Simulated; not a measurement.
# Ta2O6Ag2, PBE: a self-consistent calculation at fixed positions

Program: an electronic-structure code (development build), plane waves with its own PAW datasets. The cell is strained, with displaced atoms. It was generated, and needn't be a real material.

## Input

Lengths are in Å, energies in eV and positions fractional. Keys for the starting density, mixing and convergence are left out.

```yaml
crystal:
  lattice:
    - [5.529233, 0.080385, 0.167314]
    - [-2.695001, 4.781724, -0.118981]
    - [0.091965, -3.248341, 4.532352]
  atoms:
    - { symbol: Ta, position: [0.027499, 0.014274, 0.981618] }
    - { symbol: Ta, position: [0.519013, 0.993038, 0.470817] }
    - { symbol: O, position: [0.81043, 0.530039, 0.765195] }
    - { symbol: O, position: [0.24487, 0.032838, 0.740776] }
    - { symbol: O, position: [0.703666, 0.936551, 0.762115] }
    - { symbol: O, position: [0.75713, 0.945936, 0.246378] }
    - { symbol: O, position: [0.188976, 0.54659, 0.28548] }
    - { symbol: O, position: [0.347732, 0.087192, 0.244837] }
    - { symbol: Ag, position: [0.271987, 0.550433, 0.786368] }
    - { symbol: Ag, position: [0.773668, 0.526627, 0.245933] }
kpoints:
  mp_grid: { grid: [4, 5, 4], shift: [0.0, 0.5, 0.5] }
magnetization:
  spin_polarized: false
scf:
  occupations: { method: fermi_dirac }
  lower_state_search: "off"
hamiltonian:
  pseudopotentials: { kind: paw }
  xc: pbe
basis:
  ecutwfc: 420
```

## Result

- Free energy: -38453.9101 eV per cell, -3845.3910 eV per atom (its zero depends on the PAW datasets)
- Energy extrapolated to zero smearing: -38453.9101 eV per cell
- Valence electrons: 100
- k-points at the start of the run: 40
- Spin: not polarised

Electrons near each atom are the smooth valence density's integral over a sphere (radii in Å: Ta 1.40, O 0.95, Ag 1.40). The spheres may overlap, only waves up to 11 Å⁻¹ are summed, and the values aren't ionic charges.

| Atom | Electrons |
|---|---|
| Ta 1 | 12.17 |
| Ta 2 | 12.00 |
| O 3 | 5.77 |
| O 4 | 5.86 |
| O 5 | 5.74 |
| O 6 | 5.85 |
| O 7 | 5.79 |
| O 8 | 5.73 |
| Ag 9 | 17.89 |
| Ag 10 | 17.96 |

Long-wave Fourier components of the smooth valence density, as its integral over the cell times exp(-iG·r), in electrons:

| h k l | d, Å | Re | Im |
|---|---|---|---|
| 1 0 0 | 4.635 | -0.13 | 0.29 |
| 0 1 -1 | 4.563 | 0.74 | -0.75 |
| 0 0 1 | 4.502 | 3.77 | -0.89 |
| 1 -1 0 | 4.382 | -3.23 | -0.90 |
| 1 -1 1 | 3.989 | -4.04 | 2.15 |
| 0 1 0 | 3.894 | -3.25 | 9.13 |
| 1 0 -1 | 3.858 | -5.81 | -2.89 |
| 1 0 1 | 2.833 | 28.0 | -2.69 |
| 1 1 -1 | 2.813 | 22.9 | -11.0 |
| 0 1 -2 | 2.787 | 27.9 | -3.76 |
| 2 -1 0 | 2.760 | 25.1 | -0.26 |
| 1 -2 1 | 2.742 | 27.0 | 3.29 |
| 1 -1 -1 | 2.673 | 26.6 | -1.08 |
| 2 -1 1 | 2.420 | 11.4 | -0.78 |

This state isn't known to be the ground state.
